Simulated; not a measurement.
# Ca2, HSE06: a self-consistent calculation at fixed positions

Program: an electronic-structure code (development build), plane waves with its own PAW datasets. The cell is strained, with displaced atoms. It was generated, and needn't be a real material.

## Input

Lengths are in Å, energies in eV and positions fractional. Keys for the starting density, mixing and convergence are left out.

```yaml
crystal:
  lattice:
    - [0.002258, 4.335398, 4.33206]
    - [2.167461, -2.167667, 2.167127]
    - [2.168526, 2.169328, -2.16653]
  atoms:
    - { symbol: Ca, position: [0.002407, 0.032727, 0.010575] }
    - { symbol: Ca, position: [0.503789, 0.510861, 0.513277] }
kpoints:
  mp_grid: { grid: [2, 3, 3], shift: [0, 0, 0] }
magnetization:
  spin_polarized: false
scf:
  occupations: { method: gaussian, width: 0.0393 }
hamiltonian:
  pseudopotentials: { kind: paw }
  xc: hse06
basis:
  ecutwfc: 420
```

## Result

The hybrid ran on the mesh above. Its free energy and density were then corrected to a 3×5×5 mesh, by adding the change that a PBE run showed between the two meshes.

- Free energy: -3635.1827 eV per cell, -1817.5913 eV per atom (its zero depends on the PAW datasets)
- Valence electrons: 20
- k-points at the start of the run: 10
- Spin: not polarised

Electrons near each atom are the smooth valence density's integral over a sphere (radii in Å: Ca 1.40). The spheres may overlap, only waves up to 11 Å⁻¹ are summed, and the values aren't ionic charges.

| Atom | Electrons |
|---|---|
| Ca 1 | 8.31 |
| Ca 2 | 8.31 |

Long-wave Fourier components of the smooth valence density, as its integral over the cell times exp(-iG·r), in electrons:

| h k l | d, Å | Re | Im |
|---|---|---|---|
| 1 0 0 | 6.129 | 0.00 | 0.07 |
| 0 0 1 | 3.541 | 0.01 | 0.10 |
| 0 1 0 | 3.540 | -0.12 | -0.84 |
| 1 0 1 | 3.067 | 11.2 | -1.06 |
| 0 1 -1 | 3.066 | 11.1 | -0.69 |
| 1 1 0 | 3.065 | 11.1 | -1.75 |
| 1 -1 0 | 3.065 | 11.1 | 1.31 |
| 1 0 -1 | 3.064 | 11.2 | 0.62 |
| 2 0 0 | 3.064 | 11.1 | -0.43 |
| 1 -1 1 | 2.743 | -0.04 | 0.84 |
| 1 1 -1 | 2.741 | -0.06 | -0.75 |
| 2 0 1 | 2.318 | 0.02 | 0.15 |
| 2 1 0 | 2.317 | -0.09 | -0.52 |
| 2 -1 0 | 2.317 | -0.07 | 0.68 |

This state isn't known to be the ground state.
